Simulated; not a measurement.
# Au2Cd2Br2S4, PBE: a self-consistent calculation at fixed positions

Program: an electronic-structure code (development build), plane waves with its own PAW datasets. The cell is a known structure type with other elements put in, at an estimated volume. It was generated, and needn't be a real material.

## Input

Lengths are in Å, energies in eV and positions fractional. Keys for the starting density, mixing and convergence are left out.

```yaml
crystal:
  lattice:
    - [0.0, 3.911729, 0.0]
    - [6.326334, -1.955864, 0.0]
    - [0.174497, 0.0, -9.34284]
  atoms:
    - { symbol: Au, position: [0.28313, 0.56626, 0.30409] }
    - { symbol: Au, position: [0.71687, 0.43374, 0.69591] }
    - { symbol: Cd, position: [0.0, 0.0, 0.5] }
    - { symbol: Cd, position: [0.0, 0.0, 0.0] }
    - { symbol: Br, position: [0.63792, 0.27584, 0.0724] }
    - { symbol: Br, position: [0.36208, 0.72416, 0.9276] }
    - { symbol: S, position: [0.9196, 0.8392, 0.2559] }
    - { symbol: S, position: [0.0804, 0.1608, 0.7441] }
    - { symbol: S, position: [0.3567, 0.7134, 0.5534] }
    - { symbol: S, position: [0.6433, 0.2866, 0.4466] }
kpoints:
  mp_grid: { grid: [5, 3, 2], shift: [0.5, 0.0, 0.0] }
magnetization:
  spin_polarized: false
scf:
  occupations: { method: cold, width: 0.0163 }
  lower_state_search: "off"
hamiltonian:
  pseudopotentials: { kind: paw }
  xc: pbe
basis:
  ecutwfc: 420
```

## Result

- Free energy: -51981.7142 eV per cell, -5198.1714 eV per atom (its zero depends on the PAW datasets)
- Energy extrapolated to zero smearing: -51981.7141 eV per cell
- Valence electrons: 116
- k-points at the start of the run: 16
- Spin: not polarised

Electrons near each atom are the smooth valence density's integral over a sphere (radii in Å: Au 1.40, Cd 1.40, Br 1.40, S 1.32). The spheres may overlap, only waves up to 11 Å⁻¹ are summed, and the values aren't ionic charges.

| Atom | Electrons |
|---|---|
| Au 1 | 17.58 |
| Au 2 | 17.58 |
| Cd 3 | 18.77 |
| Cd 4 | 18.72 |
| Br 5 | 6.05 |
| Br 6 | 6.05 |
| S 7 | 5.20 |
| S 8 | 5.20 |
| S 9 | 5.11 |
| S 10 | 5.11 |

Long-wave Fourier components of the smooth valence density, as its integral over the cell times exp(-iG·r), in electrons:

| h k l | d, Å | Re | Im |
|---|---|---|---|
| 0 0 1 | 9.343 | -11.3 | 0.00 |
| 0 1 0 | 6.325 | 6.34 | 0.00 |
| 0 1 1 | 5.284 | 22.5 | 0.00 |
| 0 1 -1 | 5.193 | -2.46 | 0.00 |
| 0 0 2 | 4.671 | 13.6 | 0.00 |
| 0 1 2 | 3.792 | 34.8 | 0.00 |
| 1 0 0 | 3.737 | 21.4 | 0.00 |
| 1 -1 0 | 3.737 | 21.4 | 0.00 |
| 0 1 -2 | 3.725 | 53.2 | 0.00 |
| 1 0 1 | 3.477 | -15.8 | 0.00 |
| 1 -1 -1 | 3.477 | -15.8 | 0.00 |
| 1 -1 1 | 3.463 | 17.9 | 0.00 |
| 1 0 -1 | 3.463 | 17.9 | 0.00 |
| 0 2 0 | 3.163 | 30.8 | 0.00 |

This state isn't known to be the ground state.
